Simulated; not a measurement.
# Pr2Ge3Zn6, r2SCAN: a self-consistent calculation at fixed positions

Program: an electronic-structure code (development build), plane waves with its own PAW datasets. The cell matches entry 1533554 of the Crystallography Open Database, at 0.996 times its volume per atom.

## Input

Lengths are in Å, energies in eV and positions fractional. Keys for the starting density, mixing and convergence are left out.

```yaml
crystal:
  lattice:
    - [7.643334, 0.0, 0.0]
    - [-3.821667, 6.619323, 0.0]
    - [0.0, 0.0, 4.092528]
  atoms:
    - { symbol: Pr, position: [0.3333, 0.6667, 0.0] }
    - { symbol: Pr, position: [0.6667, 0.3333, 0.0] }
    - { symbol: Ge, position: [0.381, 0.0, 0.5] }
    - { symbol: Ge, position: [0.619, 0.619, 0.5] }
    - { symbol: Ge, position: [0.0, 0.381, 0.5] }
    - { symbol: Zn, position: [0.7096, 0.0, 0.5] }
    - { symbol: Zn, position: [0.2904, 0.2904, 0.5] }
    - { symbol: Zn, position: [0.0, 0.7096, 0.5] }
    - { symbol: Zn, position: [0.1888, 0.0, 0.0] }
    - { symbol: Zn, position: [0.8112, 0.8112, 0.0] }
    - { symbol: Zn, position: [0.0, 0.1888, 0.0] }
kpoints:
  mp_grid: { grid: [3, 3, 5], shift: [0.0, 0.0, 0.0] }
magnetization:
  spin_polarized: false
scf:
  occupations: { method: fermi_dirac }
  lower_state_search: standard
hamiltonian:
  pseudopotentials: { kind: paw }
  xc: r2scan
basis:
  ecutwfc: 500
```

## Result

- Free energy: -46762.5945 eV per cell, -4251.1450 eV per atom (its zero depends on the PAW datasets)
- Energy extrapolated to zero smearing: -46762.2477 eV per cell
- Valence electrons: 140
- k-points at the start of the run: 23 (the crystal's symmetry wasn't imposed)
- Spin: not polarised

Electrons near each atom are the smooth valence density's integral over a sphere (radii in Å: Pr 1.40, Ge 1.40, Zn 1.40). The spheres may overlap, only waves up to 11 Å⁻¹ are summed, and the values aren't ionic charges.

| Atom | Electrons |
|---|---|
| Pr 1 | 10.41 |
| Pr 2 | 10.41 |
| Ge 3 | 13.20 |
| Ge 4 | 13.20 |
| Ge 5 | 13.20 |
| Zn 6 | 11.28 |
| Zn 7 | 11.28 |
| Zn 8 | 11.28 |
| Zn 9 | 11.47 |
| Zn 10 | 11.47 |
| Zn 11 | 11.47 |

Long-wave Fourier components of the smooth valence density, as its integral over the cell times exp(-iG·r), in electrons:

| h k l | d, Å | Re | Im |
|---|---|---|---|
| 0 1 0 | 6.619 | 8.14 | 0.00 |
| 1 0 0 | 6.619 | 8.14 | 0.00 |
| 1 -1 0 | 6.619 | 8.13 | 0.00 |
| 0 0 1 | 4.093 | -17.9 | 0.00 |
| 1 1 0 | 3.822 | -13.1 | -13.9 |
| 1 -2 0 | 3.822 | -13.1 | -13.9 |
| 2 -1 0 | 3.822 | -13.1 | 13.9 |
| 0 1 1 | 3.481 | 9.71 | 0.00 |
| 0 1 -1 | 3.481 | 9.71 | 0.00 |
| 1 0 1 | 3.481 | 9.71 | 0.00 |
| 1 0 -1 | 3.481 | 9.71 | 0.00 |
| 1 -1 1 | 3.481 | 9.71 | 0.00 |
| 1 -1 -1 | 3.481 | 9.71 | 0.00 |
| 0 2 0 | 3.310 | -5.05 | 0.00 |

This state isn't known to be the ground state.
